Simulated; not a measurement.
# PrMnGa3, PBE: a self-consistent calculation at fixed positions

Program: an electronic-structure code (development build), plane waves with its own PAW datasets. The cell is a known structure type with other elements put in, then strained and with its atoms displaced. It was generated, and needn't be a real material.

## Input

Lengths are in Å, energies in eV and positions fractional. Keys for the starting density, mixing and convergence are left out.

```yaml
crystal:
  lattice:
    - [-0.032643, 4.217985, 0.191184]
    - [4.357967, -0.032643, 0.000504]
    - [2.162034, 1.854463, -5.202337]
  atoms:
    - { symbol: Pr, position: [0.131435, 0.156398, 0.702786] }
    - { symbol: Mn, position: [0.559305, 0.528481, 0.950294] }
    - { symbol: Ga, position: [0.923438, 0.439489, 0.220613] }
    - { symbol: Ga, position: [0.389905, 0.834432, 0.237545] }
    - { symbol: Ga, position: [0.766478, 0.764602, 0.512669] }
kpoints:
  mp_grid: { grid: [5, 5, 4], shift: [0.0, 0.0, 0.5] }
magnetization:
  spin_polarized: true
scf:
  occupations: { method: fermi_dirac }
hamiltonian:
  pseudopotentials: { kind: paw }
  xc: pbe
basis:
  ecutwfc: 420
```

## Result

- Free energy: -22183.6156 eV per cell, -4436.7231 eV per atom (its zero depends on the PAW datasets)
- Energy extrapolated to zero smearing: -22183.4902 eV per cell
- Valence electrons: 67
- k-points at the start of the run: 50
- Spin: collinear
- Total spin moment of the cell: about 1.0 μB

Electrons near each atom are the smooth valence density's integral over a sphere (radii in Å: Pr 1.40, Mn 1.40, Ga 1.40). The spheres may overlap, only waves up to 11 Å⁻¹ are summed, and the values aren't ionic charges. The spin moments are the program's own, from other spheres that don't overlap.

| Atom | Electrons | Spin moment, μB |
|---|---|---|
| Pr 1 | 10.44 | -2.10 |
| Mn 2 | 14.43 | 3.00 |
| Ga 3 | 12.20 | -0.01 |
| Ga 4 | 12.19 | -0.01 |
| Ga 5 | 12.36 | 0.01 |

Long-wave Fourier components of the smooth valence density, as its integral over the cell times exp(-iG·r), in electrons:

| h k l | d, Å | Re | Im |
|---|---|---|---|
| 0 0 1 | 5.282 | 1.34 | -8.32 |
| 1 0 0 | 4.034 | -3.62 | 7.20 |
| 0 1 0 | 4.030 | -11.0 | 11.1 |
| 0 1 1 | 4.027 | -5.01 | -1.53 |
| 1 0 1 | 3.791 | -10.7 | -3.58 |
| 1 -1 0 | 3.049 | 7.30 | 1.00 |
| 1 1 1 | 3.003 | 7.64 | -2.22 |
| 1 0 -1 | 2.828 | -10.1 | -3.48 |
| 0 1 -1 | 2.740 | -18.7 | -8.91 |
| 0 1 2 | 2.737 | -7.98 | 3.87 |
| 1 -1 -1 | 2.718 | -5.06 | -26.4 |
| 1 1 0 | 2.687 | -5.50 | -22.9 |
| 0 0 2 | 2.641 | -3.96 | -2.74 |
| 1 0 2 | 2.587 | -11.1 | 6.70 |

This state isn't known to be the ground state. An open f shell has many self-consistent states, and a run often ends in a higher one.
